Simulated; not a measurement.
# Gd4As4Sb3CuHf2, r2SCAN: a self-consistent calculation at fixed positions

Program: an electronic-structure code (development build), plane waves with its own PAW datasets. The cell is a stack of two films. It was generated, and needn't be a real material.

## Input

Lengths are in Å, energies in eV and positions fractional. Keys for the starting density, mixing and convergence are left out.

```yaml
crystal:
  lattice:
    - [4.140631, -0.05367, 0.009481]
    - [0.05367, -3.869866, 0.109941]
    - [0.049391, -0.572709, 20.047712]
  atoms:
    - { symbol: Gd, position: [0.853599, 0.436701, 0.068375] }
    - { symbol: Gd, position: [0.315688, 0.030717, 0.226389] }
    - { symbol: Gd, position: [0.912072, 0.509708, 0.36966] }
    - { symbol: Gd, position: [0.390469, 0.999863, 0.504221] }
    - { symbol: As, position: [0.386738, 0.056145, 0.083062] }
    - { symbol: As, position: [0.886911, 0.504043, 0.223796] }
    - { symbol: As, position: [0.462073, 0.028849, 0.371417] }
    - { symbol: As, position: [0.87885, 0.524472, 0.524155] }
    - { symbol: Sb, position: [0.404064, 0.485444, 0.64741] }
    - { symbol: Cu, position: [0.962158, 0.029145, 0.639396] }
    - { symbol: Hf, position: [0.427631, 0.064792, 0.932597] }
    - { symbol: Hf, position: [0.927789, 0.543245, 0.744586] }
    - { symbol: Sb, position: [0.401147, 0.095224, 0.787866] }
    - { symbol: Sb, position: [0.897307, 0.493162, 0.880752] }
kpoints:
  mp_grid: { grid: [4, 5, 1], shift: [0.5, 0.0, 0.5] }
magnetization:
  spin_polarized: false
scf:
  occupations: { method: fermi_dirac }
  lower_state_search: standard
hamiltonian:
  pseudopotentials: { kind: paw }
  xc: r2scan
basis:
  ecutwfc: 500
```

## Result

- Free energy: -114416.1359 eV per cell, -8172.5811 eV per atom (its zero depends on the PAW datasets)
- Energy extrapolated to zero smearing: -114415.8685 eV per cell
- Valence electrons: 248
- k-points at the start of the run: 10
- Spin: not polarised

Electrons near each atom are the smooth valence density's integral over a sphere (radii in Å: Gd 1.40, As 1.40, Sb 1.40, Cu 1.40, Hf 1.40). The spheres may overlap, only waves up to 11 Å⁻¹ are summed, and the values aren't ionic charges.

| Atom | Electrons |
|---|---|
| Gd 1 | 15.98 |
| Gd 2 | 15.96 |
| Gd 3 | 15.92 |
| Gd 4 | 15.97 |
| As 5 | 14.39 |
| As 6 | 14.35 |
| As 7 | 14.43 |
| As 8 | 14.21 |
| Sb 9 | 13.23 |
| Cu 10 | 18.50 |
| Hf 11 | 23.80 |
| Hf 12 | 24.10 |
| Sb 13 | 13.37 |
| Sb 14 | 13.36 |

Long-wave Fourier components of the smooth valence density, as its integral over the cell times exp(-iG·r), in electrons:

| h k l | d, Å | Re | Im |
|---|---|---|---|
| 0 0 1 | 20.023 | -4.82 | 19.1 |
| 0 0 2 | 10.012 | -9.89 | -3.02 |
| 0 0 3 | 6.674 | 5.98 | -1.50 |
| 0 0 4 | 5.006 | -0.67 | 7.82 |
| 1 0 0 | 4.139 | 7.42 | 0.22 |
| 1 0 1 | 4.057 | -19.0 | 7.60 |
| 1 0 -1 | 4.051 | -12.4 | -16.2 |
| 0 0 5 | 4.005 | -13.2 | 4.14 |
| 0 1 0 | 3.864 | 2.41 | -23.6 |
| 0 1 1 | 3.835 | 5.73 | -24.4 |
| 1 0 2 | 3.830 | -27.0 | -20.9 |
| 1 0 -2 | 3.821 | -26.5 | 17.6 |
| 0 1 -1 | 3.755 | 6.35 | -7.19 |
| 0 1 2 | 3.676 | 21.2 | -1.69 |

This state isn't known to be the ground state.
